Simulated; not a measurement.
# RbClO4, PBE: a self-consistent calculation at fixed positions

Program: an electronic-structure code (development build), plane waves with its own PAW datasets. The cell is a known structure type with other elements put in, at an estimated volume. It was generated, and needn't be a real material.

## Input

Lengths are in Å, energies in eV and positions fractional. Keys for the starting density, mixing and convergence are left out.

```yaml
crystal:
  lattice:
    - [0.0, 3.899406, 3.899406]
    - [3.899406, 0.0, 3.899406]
    - [3.899406, 3.899406, 0.0]
  atoms:
    - { symbol: Rb, position: [0.5, 0.5, 0.5] }
    - { symbol: Cl, position: [0.0, 0.0, 0.0] }
    - { symbol: O, position: [0.127, 0.127, 0.127] }
    - { symbol: O, position: [0.619, 0.127, 0.127] }
    - { symbol: O, position: [0.127, 0.127, 0.619] }
    - { symbol: O, position: [0.127, 0.619, 0.127] }
kpoints:
  mp_grid: { grid: [4, 4, 4], shift: [0.0, 0.0, 0.0] }
magnetization:
  spin_polarized: false
scf:
  occupations: { method: gaussian, width: 0.024 }
  lower_state_search: "off"
hamiltonian:
  pseudopotentials: { kind: paw }
  xc: pbe
basis:
  ecutwfc: 420
```

## Result

- Free energy: -6607.1411 eV per cell, -1101.1902 eV per atom (its zero depends on the PAW datasets)
- Energy extrapolated to zero smearing: -6607.1411 eV per cell
- Valence electrons: 40
- k-points at the start of the run: 8
- Spin: not polarised

Electrons near each atom are the smooth valence density's integral over a sphere (radii in Å: Rb 1.40, Cl 1.28, O 0.95). The spheres may overlap, only waves up to 11 Å⁻¹ are summed, and the values aren't ionic charges.

| Atom | Electrons |
|---|---|
| Rb 1 | 7.43 |
| Cl 2 | 7.24 |
| O 3 | 5.48 |
| O 4 | 5.48 |
| O 5 | 5.48 |
| O 6 | 5.48 |

Long-wave Fourier components of the smooth valence density, as its integral over the cell times exp(-iG·r), in electrons:

| h k l | d, Å | Re | Im |
|---|---|---|---|
| 0 0 1 | 4.503 | 5.73 | -7.71 |
| 0 1 0 | 4.503 | 5.73 | -7.71 |
| 1 0 0 | 4.503 | 5.73 | -7.71 |
| 1 1 1 | 4.503 | 5.73 | 7.71 |
| 0 1 1 | 3.899 | 9.19 | 0.00 |
| 1 0 1 | 3.899 | 9.19 | 0.00 |
| 1 1 0 | 3.899 | 9.19 | 0.00 |
| 1 2 1 | 2.757 | 6.17 | 0.00 |
| 2 1 1 | 2.757 | 6.17 | 0.00 |
| 0 1 -1 | 2.757 | 6.17 | 0.00 |
| 1 0 -1 | 2.757 | 6.17 | 0.00 |
| 1 1 2 | 2.757 | 6.17 | 0.00 |
| 1 -1 0 | 2.757 | 6.17 | 0.00 |
| 0 1 2 | 2.351 | -5.96 | -5.11 |

This state isn't known to be the ground state.
